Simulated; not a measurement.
# Hg2La2Cs2Se6, r2SCAN: a self-consistent calculation at fixed positions

Program: an electronic-structure code (development build), plane waves with its own PAW datasets. The cell is disordered. It was generated, and needn't be a real material.

## Input

Lengths are in Å, energies in eV and positions fractional. Keys for the starting density, mixing and convergence are left out.

```yaml
crystal:
  lattice:
    - [8.416777, 1.103025, 2.492879]
    - [-1.244872, 8.485926, -1.60622]
    - [-0.878987, -0.420144, 5.33113]
  atoms:
    - { symbol: Hg, position: [0.823222, 0.150036, 0.109606] }
    - { symbol: Hg, position: [0.471115, 0.176565, 0.59323] }
    - { symbol: La, position: [0.213725, 0.911873, 0.769592] }
    - { symbol: La, position: [0.533273, 0.39819, 0.160542] }
    - { symbol: Cs, position: [0.633056, 0.756146, 0.739283] }
    - { symbol: Cs, position: [0.97266, 0.593082, 0.095942] }
    - { symbol: Se, position: [0.219055, 0.525688, 0.510076] }
    - { symbol: Se, position: [0.132247, 0.246043, 0.622186] }
    - { symbol: Se, position: [0.343916, 0.716909, 0.210589] }
    - { symbol: Se, position: [0.801198, 0.393351, 0.543851] }
    - { symbol: Se, position: [0.153468, 0.258923, 0.127472] }
    - { symbol: Se, position: [0.916811, 0.011513, 0.554969] }
kpoints:
  mp_grid: { grid: [2, 2, 4], shift: [0.0, 0.0, 0.5] }
magnetization:
  spin_polarized: false
scf:
  occupations: { method: fermi_dirac }
  lower_state_search: "off"
hamiltonian:
  pseudopotentials: { kind: paw }
  xc: r2scan
basis:
  ecutwfc: 500
```

## Result

- Free energy: -84433.5743 eV per cell, -7036.1312 eV per atom (its zero depends on the PAW datasets)
- Energy extrapolated to zero smearing: -84433.4839 eV per cell
- Valence electrons: 176
- k-points at the start of the run: 8
- Spin: not polarised

Electrons near each atom are the smooth valence density's integral over a sphere (radii in Å: Hg 1.40, La 1.40, Cs 1.40, Se 1.40). The spheres may overlap, only waves up to 11 Å⁻¹ are summed, and the values aren't ionic charges.

| Atom | Electrons |
|---|---|
| Hg 1 | 18.54 |
| Hg 2 | 18.56 |
| La 3 | 8.05 |
| La 4 | 8.05 |
| Cs 5 | 6.70 |
| Cs 6 | 6.70 |
| Se 7 | 14.97 |
| Se 8 | 14.89 |
| Se 9 | 14.99 |
| Se 10 | 14.94 |
| Se 11 | 14.95 |
| Se 12 | 14.91 |

Long-wave Fourier components of the smooth valence density, as its integral over the cell times exp(-iG·r), in electrons:

| h k l | d, Å | Re | Im |
|---|---|---|---|
| 1 0 0 | 8.783 | 16.7 | -16.0 |
| 0 1 0 | 8.478 | -1.58 | -44.4 |
| 1 -1 0 | 6.230 | -3.64 | 27.5 |
| 1 1 0 | 5.978 | 17.0 | -2.52 |
| 0 0 1 | 5.243 | -29.2 | -2.17 |
| 0 1 -1 | 4.997 | 0.92 | -3.07 |
| 1 0 1 | 4.716 | -2.46 | 5.50 |
| 1 -1 1 | 4.587 | 21.0 | 18.3 |
| 2 0 0 | 4.391 | -17.6 | 10.8 |
| 1 0 -1 | 4.315 | 1.41 | 4.50 |
| 0 2 0 | 4.239 | -22.1 | -17.9 |
| 1 1 -1 | 4.135 | 3.90 | 9.84 |
| 0 1 1 | 4.064 | 9.76 | 25.3 |
| 2 -1 0 | 3.967 | 27.4 | 19.3 |

This state isn't known to be the ground state.
